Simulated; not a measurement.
# Si2Ga2B2, PBE: a self-consistent calculation at fixed positions

Program: an electronic-structure code (development build), plane waves with its own PAW datasets. The cell is a known structure type with other elements put in, then strained and with its atoms displaced. It was generated, and needn't be a real material.

## Input

Lengths are in Å, energies in eV and positions fractional. Keys for the starting density, mixing and convergence are left out.

```yaml
crystal:
  lattice:
    - [2.965448, -0.013814, -0.014874]
    - [-0.013814, 2.956608, -0.009317]
    - [-0.037504, -0.023492, 7.390238]
  atoms:
    - { symbol: Si, position: [0.695753, 0.747969, 0.756363] }
    - { symbol: Si, position: [0.158298, 0.224428, 0.275302] }
    - { symbol: Ga, position: [0.325135, 0.275764, 0.919922] }
    - { symbol: Ga, position: [0.703048, 0.752382, 0.081644] }
    - { symbol: B, position: [0.726307, 0.732503, 0.409769] }
    - { symbol: B, position: [0.227318, 0.313123, 0.59239] }
kpoints:
  mp_grid: { grid: [6, 6, 3], shift: [0.5, 0.0, 0.5] }
magnetization:
  spin_polarized: false
scf:
  occupations: { method: methfessel_paxton, width: 0.0263 }
  lower_state_search: "off"
hamiltonian:
  pseudopotentials: { kind: paw }
  xc: pbe
basis:
  ecutwfc: 420
```

## Result

- Free energy: -9140.1099 eV per cell, -1523.3516 eV per atom (its zero depends on the PAW datasets)
- Energy extrapolated to zero smearing: -9140.1099 eV per cell
- Valence electrons: 40
- k-points at the start of the run: 54
- Spin: not polarised

Electrons near each atom are the smooth valence density's integral over a sphere (radii in Å: Si 1.40, Ga 1.40, B 1.15). The spheres may overlap, only waves up to 11 Å⁻¹ are summed, and the values aren't ionic charges.

| Atom | Electrons |
|---|---|
| Si 1 | 4.02 |
| Si 2 | 3.84 |
| Ga 3 | 13.24 |
| Ga 4 | 13.06 |
| B 5 | 2.60 |
| B 6 | 2.50 |

Long-wave Fourier components of the smooth valence density, as its integral over the cell times exp(-iG·r), in electrons:

| h k l | d, Å | Re | Im |
|---|---|---|---|
| 0 0 1 | 7.390 | 16.3 | -0.03 |
| 0 0 2 | 3.695 | 8.67 | 0.61 |
| 1 0 0 | 2.965 | -6.56 | 0.74 |
| 0 1 0 | 2.957 | -1.82 | 0.24 |
| 1 0 -1 | 2.762 | -13.4 | 1.87 |
| 0 1 -1 | 2.751 | -8.61 | 1.23 |
| 1 0 1 | 2.742 | 1.82 | -0.66 |
| 0 1 1 | 2.739 | 7.27 | -0.93 |
| 0 0 3 | 2.463 | 1.18 | -0.08 |
| 1 0 -2 | 2.324 | -13.9 | 1.35 |
| 0 1 -2 | 2.316 | -12.5 | 0.88 |
| 0 1 2 | 2.301 | 10.9 | -0.98 |
| 1 0 2 | 2.301 | 7.63 | -1.09 |
| 1 -1 0 | 2.103 | 14.9 | 0.36 |

This state isn't known to be the ground state.
